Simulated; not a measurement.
# SiRhMn, PBE: a self-consistent calculation at fixed positions

Program: an electronic-structure code (development build), plane waves with its own PAW datasets. The cell is a known structure type with other elements put in, then strained and with its atoms displaced. It was generated, and needn't be a real material.

## Input

Lengths are in Å, energies in eV and positions fractional. Keys for the starting density, mixing and convergence are left out.

```yaml
crystal:
  lattice:
    - [0.003228, 2.787732, 2.788899]
    - [2.796281, 0.001263, 2.790864]
    - [2.797528, 2.790944, 1.6e-05]
  atoms:
    - { symbol: Si, position: [0.008154, 0.938326, 0.989125] }
    - { symbol: Rh, position: [0.304487, 0.25019, 0.264737] }
    - { symbol: Mn, position: [0.533524, 0.526885, 0.458855] }
kpoints:
  mp_grid: { grid: [6, 6, 6], shift: [0.5, 0.5, 0.5] }
magnetization:
  spin_polarized: false
scf:
  occupations: { method: fermi_dirac, width: 0.1123 }
  lower_state_search: "off"
hamiltonian:
  pseudopotentials: { kind: paw }
  xc: pbe
basis:
  ecutwfc: 420
```

## Result

- Free energy: -10937.0570 eV per cell, -3645.6857 eV per atom (its zero depends on the PAW datasets)
- Energy extrapolated to zero smearing: -10936.9570 eV per cell
- Valence electrons: 36
- k-points at the start of the run: 108
- Spin: not polarised

Electrons near each atom are the smooth valence density's integral over a sphere (radii in Å: Si 1.40, Rh 1.40, Mn 1.40). The spheres may overlap, only waves up to 11 Å⁻¹ are summed, and the values aren't ionic charges.

| Atom | Electrons |
|---|---|
| Si 1 | 3.88 |
| Rh 2 | 16.94 |
| Mn 3 | 14.93 |

Long-wave Fourier components of the smooth valence density, as its integral over the cell times exp(-iG·r), in electrons:

| h k l | d, Å | Re | Im |
|---|---|---|---|
| 1 1 1 | 3.225 | -4.76 | 12.1 |
| 0 0 1 | 3.225 | -10.3 | -14.0 |
| 0 1 0 | 3.223 | -9.54 | -8.95 |
| 1 0 0 | 3.220 | -13.1 | -8.42 |
| 0 1 1 | 2.795 | 0.65 | 2.22 |
| 1 1 0 | 2.790 | 0.54 | -0.01 |
| 1 0 1 | 2.789 | 1.66 | 4.73 |
| 1 1 2 | 1.976 | 13.0 | -2.21 |
| 1 2 1 | 1.975 | 12.9 | -4.83 |
| 1 0 -1 | 1.974 | 12.8 | -4.92 |
| 0 1 -1 | 1.973 | 13.1 | -2.47 |
| 1 -1 0 | 1.973 | 13.4 | -2.45 |
| 2 1 1 | 1.972 | 11.6 | -6.90 |
| 1 2 2 | 1.686 | -8.73 | -4.00 |

This state isn't known to be the ground state.
